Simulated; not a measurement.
# Au2Rb2Se2, r2SCAN: a self-consistent calculation at fixed positions

Program: an electronic-structure code (development build), plane waves with its own PAW datasets. The cell is a known structure type with other elements put in, at an estimated volume, with no exact symmetry. It was generated, and needn't be a real material.

## Input

Lengths are in Å, energies in eV and positions fractional. Keys for the starting density, mixing and convergence are left out.

```yaml
crystal:
  lattice:
    - [3.59055879, 4.19895598, 0.01838381]
    - [3.3380575, -3.99342828, -0.03260778]
    - [0.01414449, -0.04127354, -6.78767137]
  atoms:
    - { symbol: Au, position: [0.998762, 0.980331, 0.94987] }
    - { symbol: Au, position: [0.012247, 0.003433, 0.515309] }
    - { symbol: Rb, position: [0.384779, 0.646601, 0.762806] }
    - { symbol: Rb, position: [0.60262, 0.349091, 0.255009] }
    - { symbol: Se, position: [0.799279, 0.196137, 0.731665] }
    - { symbol: Se, position: [0.189791, 0.798565, 0.25496] }
kpoints:
  mp_grid: { grid: [4, 4, 3], shift: [0.5, 0.0, 0.0] }
magnetization:
  spin_polarized: false
scf:
  occupations: { method: fermi_dirac }
  lower_state_search: "off"
hamiltonian:
  pseudopotentials: { kind: paw }
  xc: r2scan
basis:
  ecutwfc: 500
```

## Result

- Free energy: -43843.5414 eV per cell, -7307.2569 eV per atom (its zero depends on the PAW datasets)
- Energy extrapolated to zero smearing: -43843.5414 eV per cell
- Valence electrons: 88
- k-points at the start of the run: 24
- Spin: not polarised

Electrons near each atom are the smooth valence density's integral over a sphere (radii in Å: Au 1.40, Rb 1.40, Se 1.40). The spheres may overlap, only waves up to 11 Å⁻¹ are summed, and the values aren't ionic charges.

| Atom | Electrons |
|---|---|
| Au 1 | 18.03 |
| Au 2 | 18.11 |
| Rb 3 | 7.47 |
| Rb 4 | 7.46 |
| Se 5 | 15.56 |
| Se 6 | 15.17 |

Long-wave Fourier components of the smooth valence density, as the integral over the cell of the density times exp(-iG·r), in electrons:

| h k l | d, Å | Re | Im |
|---|---|---|---|
| 0 0 1 | 6.787 | -2.57 | 6.80 |
| 1 0 0 | 5.448 | 31.6 | -1.24 |
| 0 1 0 | 5.132 | 32.8 | 1.69 |
| 1 0 -1 | 4.258 | 15.7 | -5.66 |
| 1 0 1 | 4.239 | -18.5 | 5.19 |
| 0 1 1 | 4.116 | 13.2 | 9.69 |
| 1 -1 0 | 4.090 | 7.92 | -2.85 |
| 0 1 -1 | 4.071 | -16.2 | -2.57 |
| 1 -1 -1 | 3.523 | 24.8 | -5.67 |
| 1 -1 1 | 3.484 | -23.2 | 4.10 |
| 1 1 0 | 3.459 | 58.8 | 2.11 |
| 0 0 2 | 3.394 | -9.73 | 4.28 |
| 1 1 1 | 3.088 | 0.26 | 7.38 |
| 1 1 -1 | 3.076 | -4.16 | -2.42 |

This state isn't known to be the ground state.
